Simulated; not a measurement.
# Au2Ba2, a composed functional: a self-consistent calculation at fixed positions

Program: an electronic-structure code (development build), plane waves with its own PAW datasets. The cell is a known structure type with other elements put in, at an estimated volume, with no exact symmetry. It was generated, and needn't be a real material.

## Input

Lengths are in Å, energies in eV and positions fractional. Keys for the starting density, mixing and convergence are left out.

```yaml
crystal:
  lattice:
    - [2.60513905, 4.59003594, 0.051592]
    - [-2.60875509, 4.5921235, 0.03551249]
    - [0.01723361, 0.0539002, 5.78808017]
  atoms:
    - { symbol: Au, position: [0.995767, 0.005379, 0.010291] }
    - { symbol: Au, position: [0.994485, 0.01023, 0.496885] }
    - { symbol: Ba, position: [0.324506, 0.353852, 0.253985] }
    - { symbol: Ba, position: [0.667936, 0.667665, 0.750397] }
kpoints:
  mp_grid: { grid: [4, 4, 3], shift: [0.0, 0.0, 0.0] }
magnetization:
  spin_polarized: false
scf:
  occupations: { method: cold, width: 0.1247 }
  lower_state_search: "off"
hamiltonian:
  pseudopotentials: { kind: paw }
  xc: { exchange: { rpw86: 0.28, pbe: 0.72 }, correlation: pbe }
basis:
  ecutwfc: 420
```

## Result

- Free energy: -38276.1807 eV per cell, -9569.0452 eV per atom (its zero depends on the PAW datasets)
- Energy extrapolated to zero smearing: -38276.1816 eV per cell
- Valence electrons: 58
- k-points at the start of the run: 26
- Spin: not polarised

Electrons near each atom are the smooth valence density's integral over a sphere (radii in Å: Au 1.40, Ba 1.40). The spheres may overlap, only waves up to 11 Å⁻¹ are summed, and the values aren't ionic charges.

| Atom | Electrons |
|---|---|
| Au 1 | 17.82 |
| Au 2 | 17.83 |
| Ba 3 | 7.37 |
| Ba 4 | 7.36 |

Long-wave Fourier components of the smooth valence density, as its integral over the cell times exp(-iG·r), in electrons:

| h k l | d, Å | Re | Im |
|---|---|---|---|
| 0 0 1 | 5.787 | -0.19 | -1.40 |
| 1 1 0 | 4.590 | 25.1 | -0.32 |
| 0 1 0 | 4.535 | 24.1 | -1.06 |
| 1 0 0 | 4.532 | 25.0 | 0.81 |
| 1 1 1 | 3.630 | 8.05 | -1.29 |
| 1 0 1 | 3.594 | -7.90 | -1.31 |
| 0 1 1 | 3.577 | -7.45 | -0.10 |
| 1 1 -1 | 3.564 | -7.81 | 1.66 |
| 0 1 -1 | 3.563 | 7.53 | 1.13 |
| 1 0 -1 | 3.543 | 7.80 | 1.30 |
| 0 0 2 | 2.894 | 16.1 | -0.84 |
| 1 2 0 | 2.640 | 25.6 | -1.96 |
| 2 1 0 | 2.638 | 25.7 | 0.15 |
| 1 -1 0 | 2.607 | 25.2 | 2.07 |

This state isn't known to be the ground state.
